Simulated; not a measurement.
# NdSm5, a composed functional: a self-consistent calculation at fixed positions

Program: an electronic-structure code (development build), plane waves with its own PAW datasets. The cell is a known structure type with other elements put in, then strained and with its atoms displaced. It was generated, and needn't be a real material.

## Input

Lengths are in Å, energies in eV and positions fractional. Keys for the starting density, mixing and convergence are left out.

```yaml
crystal:
  lattice:
    - [3.057478, 5.291447, 0.163027]
    - [-3.062656, 5.294436, 0.076143]
    - [0.073252, 0.11642, 5.146957]
  atoms:
    - { symbol: Nd, position: [0.997411, 0.995513, 0.0302] }
    - { symbol: Sm, position: [0.343334, 0.314826, 0.010369] }
    - { symbol: Sm, position: [0.681701, 0.665979, 0.986171] }
    - { symbol: Sm, position: [0.498625, 0.512516, 0.501981] }
    - { symbol: Sm, position: [0.502911, 0.001767, 0.497446] }
    - { symbol: Sm, position: [0.001185, 0.495895, 0.489357] }
kpoints:
  mp_grid: { grid: [4, 4, 4], shift: [0.0, 0.5, 0.0] }
magnetization:
  spin_polarized: false
scf:
  occupations: { method: fermi_dirac, width: 0.1026 }
  lower_state_search: "off"
hamiltonian:
  pseudopotentials: { kind: paw }
  xc:
    exchange: { pbe: { weight: 1.0, kappa: 0.927, mu: 0.1552 } }
    correlation: lyp
basis:
  ecutwfc: 420
```

## Result

- Free energy: -48054.8833 eV per cell, -8009.1472 eV per atom (its zero depends on the PAW datasets)
- Energy extrapolated to zero smearing: -48053.2390 eV per cell
- Valence electrons: 94
- k-points at the start of the run: 32
- Spin: not polarised

Electrons near each atom are the smooth valence density's integral over a sphere (radii in Å: Nd 1.40, Sm 1.40). The spheres may overlap, only waves up to 11 Å⁻¹ are summed, and the values aren't ionic charges.

| Atom | Electrons |
|---|---|
| Nd 1 | 11.53 |
| Sm 2 | 14.03 |
| Sm 3 | 14.03 |
| Sm 4 | 14.05 |
| Sm 5 | 14.09 |
| Sm 6 | 14.09 |

Long-wave Fourier components of the smooth valence density, as its integral over the cell times exp(-iG·r), in electrons:

| h k l | d, Å | Re | Im |
|---|---|---|---|
| 0 1 0 | 5.301 | -13.7 | 0.14 |
| 1 0 0 | 5.292 | -14.6 | 1.19 |
| 1 1 0 | 5.289 | -16.6 | -0.02 |
| 0 0 1 | 5.141 | -2.44 | -2.61 |
| 1 0 1 | 3.778 | 7.20 | -1.35 |
| 1 1 1 | 3.773 | 8.40 | 0.53 |
| 0 1 -1 | 3.694 | 10.5 | 0.54 |
| 0 1 1 | 3.687 | 7.67 | -2.10 |
| 1 1 -1 | 3.606 | 5.34 | 1.85 |
| 1 0 -1 | 3.603 | 9.65 | 3.00 |
| 1 -1 0 | 3.059 | 15.5 | -1.40 |
| 1 2 0 | 3.058 | 15.6 | 3.28 |
| 2 1 0 | 3.052 | 15.5 | -1.25 |
| 2 1 1 | 2.688 | 28.4 | -1.77 |

This state isn't known to be the ground state.
